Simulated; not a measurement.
# Dy2Br2Bi4O8, PBE: a self-consistent calculation at fixed positions

Program: an electronic-structure code (development build), plane waves with its own PAW datasets. The cell is strained, with displaced atoms. It was generated, and needn't be a real material.

## Input

Lengths are in Å, energies in eV and positions fractional. Keys for the starting density, mixing and convergence are left out.

```yaml
crystal:
  lattice:
    - [7.799298, 0.063412, 0.034909]
    - [0.031706, 3.875975, -0.020735]
    - [3.940865, -0.017256, 8.886687]
  atoms:
    - { symbol: Dy, position: [0.992626, 0.959778, 0.011036] }
    - { symbol: Dy, position: [0.526313, 0.985013, 0.006929] }
    - { symbol: Br, position: [0.235174, 0.954856, 0.509163] }
    - { symbol: Br, position: [0.739666, 0.031175, 0.497489] }
    - { symbol: Bi, position: [0.369776, 0.508868, 0.753191] }
    - { symbol: Bi, position: [0.862243, 0.489148, 0.716479] }
    - { symbol: Bi, position: [0.096249, 0.57284, 0.296213] }
    - { symbol: Bi, position: [0.56712, 0.48935, 0.294435] }
    - { symbol: O, position: [0.331516, 0.046487, 0.810943] }
    - { symbol: O, position: [0.845062, 0.944709, 0.830866] }
    - { symbol: O, position: [0.088759, 0.493134, 0.840121] }
    - { symbol: O, position: [0.547825, 0.456836, 0.87217] }
    - { symbol: O, position: [0.178547, 0.98031, 0.133209] }
    - { symbol: O, position: [0.706952, 0.963177, 0.16545] }
    - { symbol: O, position: [0.444143, 0.483394, 0.161084] }
    - { symbol: O, position: [0.953274, 0.503582, 0.148315] }
kpoints:
  mp_grid: { grid: [3, 5, 2], shift: [0.0, 0.0, 0.5] }
magnetization:
  spin_polarized: false
scf:
  occupations: { method: fermi_dirac }
  lower_state_search: "off"
hamiltonian:
  pseudopotentials: { kind: paw }
  xc: pbe
basis:
  ecutwfc: 420
```

## Result

- Free energy: -80900.1437 eV per cell, -5056.2590 eV per atom (its zero depends on the PAW datasets)
- Energy extrapolated to zero smearing: -80899.4229 eV per cell
- Valence electrons: 162
- k-points at the start of the run: 15
- Spin: not polarised

Electrons near each atom are the smooth valence density's integral over a sphere (radii in Å: Dy 1.40, Br 1.40, Bi 1.40, O 0.95). The spheres may overlap, only waves up to 11 Å⁻¹ are summed, and the values aren't ionic charges.

| Atom | Electrons |
|---|---|
| Dy 1 | 18.08 |
| Dy 2 | 17.95 |
| Br 3 | 6.10 |
| Br 4 | 6.08 |
| Bi 5 | 13.39 |
| Bi 6 | 12.73 |
| Bi 7 | 12.70 |
| Bi 8 | 12.96 |
| O 9 | 5.84 |
| O 10 | 5.70 |
| O 11 | 5.71 |
| O 12 | 5.73 |
| O 13 | 5.65 |
| O 14 | 5.69 |
| O 15 | 5.80 |
| O 16 | 5.66 |

Long-wave Fourier components of the smooth valence density, as the integral over the cell of the density times exp(-iG·r), in electrons:

| h k l | d, Å | Re | Im |
|---|---|---|---|
| 0 0 1 | 8.869 | 40.0 | -0.36 |
| 1 0 1 | 7.163 | 0.02 | 1.39 |
| 1 0 0 | 7.114 | -0.33 | 0.54 |
| 1 0 2 | 4.732 | 6.35 | -0.41 |
| 1 0 -1 | 4.691 | -1.85 | 1.33 |
| 0 0 2 | 4.434 | -14.1 | 2.08 |
| 2 0 1 | 3.899 | -0.64 | -13.6 |
| 0 1 0 | 3.875 | -1.43 | 9.02 |
| 2 0 2 | 3.582 | 26.3 | -8.09 |
| 0 1 -1 | 3.566 | 19.8 | 5.31 |
| 2 0 0 | 3.557 | 29.9 | -0.60 |
| 0 1 1 | 3.537 | 31.0 | 2.12 |
| 1 1 0 | 3.431 | 4.67 | 13.5 |
| 1 1 1 | 3.424 | 2.52 | 2.16 |

This state isn't known to be the ground state. Spin polarisation was switched off, and a magnetic state may lie much lower.
